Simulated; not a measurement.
# I3N2Li6, PBE with spin-orbit coupling: a self-consistent calculation at fixed positions

Program: an electronic-structure code (development build), plane waves with its own PAW datasets. The cell is a crystal's, with a point defect. It was generated, and needn't be a real material.

## Input

Lengths are in Å, energies in eV and positions fractional. Keys for the starting density, mixing and convergence are left out.

```yaml
crystal:
  lattice:
    - [0.090678, 4.791928, 4.588438]
    - [4.911442, -0.130826, 4.809943]
    - [4.963804, 5.065794, -0.183187]
  atoms:
    - { symbol: I, position: [0.005297, 0.975186, 0.010248] }
    - { symbol: I, position: [0.26755, 0.263861, 0.220831] }
    - { symbol: I, position: [0.747651, 0.72832, 0.756232] }
    - { symbol: "N", position: [0.504153, 0.488852, 0.489977] }
    - { symbol: Li, position: [0.705032, 0.315043, 0.669178] }
    - { symbol: Li, position: [0.67976, 0.314201, 0.324943] }
    - { symbol: Li, position: [0.301666, 0.687939, 0.290802] }
    - { symbol: Li, position: [0.357091, 0.666926, 0.661151] }
    - { symbol: Li, position: [0.659702, 0.660106, 0.339385] }
    - { symbol: Li, position: [0.321965, 0.341362, 0.66089] }
    - { symbol: "N", position: [0.995852, 0.570273, 0.993858] }
kpoints:
  mp_grid: { grid: [4, 3, 3], shift: [0.0, 0.5, 0.0] }
magnetization:
  noncollinear: true
  spin_orbit: true
scf:
  occupations: { method: fermi_dirac, width: 0.0137 }
hamiltonian:
  pseudopotentials: { kind: paw_fr }
  xc: pbe
basis:
  ecutwfc: 420
```

## Result

- Free energy: -24545.5510 eV per cell, -2231.4137 eV per atom (its zero depends on the PAW datasets)
- Energy extrapolated to zero smearing: -24545.5482 eV per cell
- Valence electrons: 79
- k-points at the start of the run: 19
- Spin: spinor wavefunctions, with every site's spin moment under 0.01 μB

Electrons near each atom are the smooth valence density's integral over a sphere (radii in Å: I 1.40, N 1.02, Li 1.40). The spheres may overlap, only waves up to 11 Å⁻¹ are summed, and the values aren't ionic charges.

| Atom | Electrons |
|---|---|
| I 1 | 15.08 |
| I 2 | 15.05 |
| I 3 | 15.05 |
| N 4 | 5.12 |
| Li 5 | 2.91 |
| Li 6 | 3.57 |
| Li 7 | 2.75 |
| Li 8 | 3.46 |
| Li 9 | 4.03 |
| Li 10 | 3.88 |
| N 11 | 4.35 |

Long-wave Fourier components of the smooth valence density, as its integral over the cell times exp(-iG·r), in electrons:

| h k l | d, Å | Re | Im |
|---|---|---|---|
| 0 0 1 | 5.838 | 10.6 | -1.21 |
| 0 1 0 | 5.760 | -4.73 | 3.68 |
| 1 1 1 | 5.555 | 1.28 | 1.82 |
| 1 0 0 | 5.420 | 5.82 | 0.03 |
| 1 0 1 | 4.980 | 1.23 | -2.02 |
| 0 1 1 | 4.891 | -6.25 | 1.20 |
| 1 1 0 | 4.779 | -5.49 | 3.74 |
| 0 1 -1 | 3.600 | 34.6 | 3.71 |
| 1 1 2 | 3.542 | 33.7 | 4.13 |
| 1 -1 0 | 3.439 | 33.4 | -5.23 |
| 1 2 1 | 3.434 | 39.5 | 2.12 |
| 1 0 -1 | 3.401 | 40.7 | -3.06 |
| 2 1 1 | 3.313 | 32.1 | 0.92 |
| 1 0 2 | 3.082 | 5.96 | -1.32 |

A later search on this cell and these settings reached a state 23 meV per atom lower, so the state above isn't the ground state.
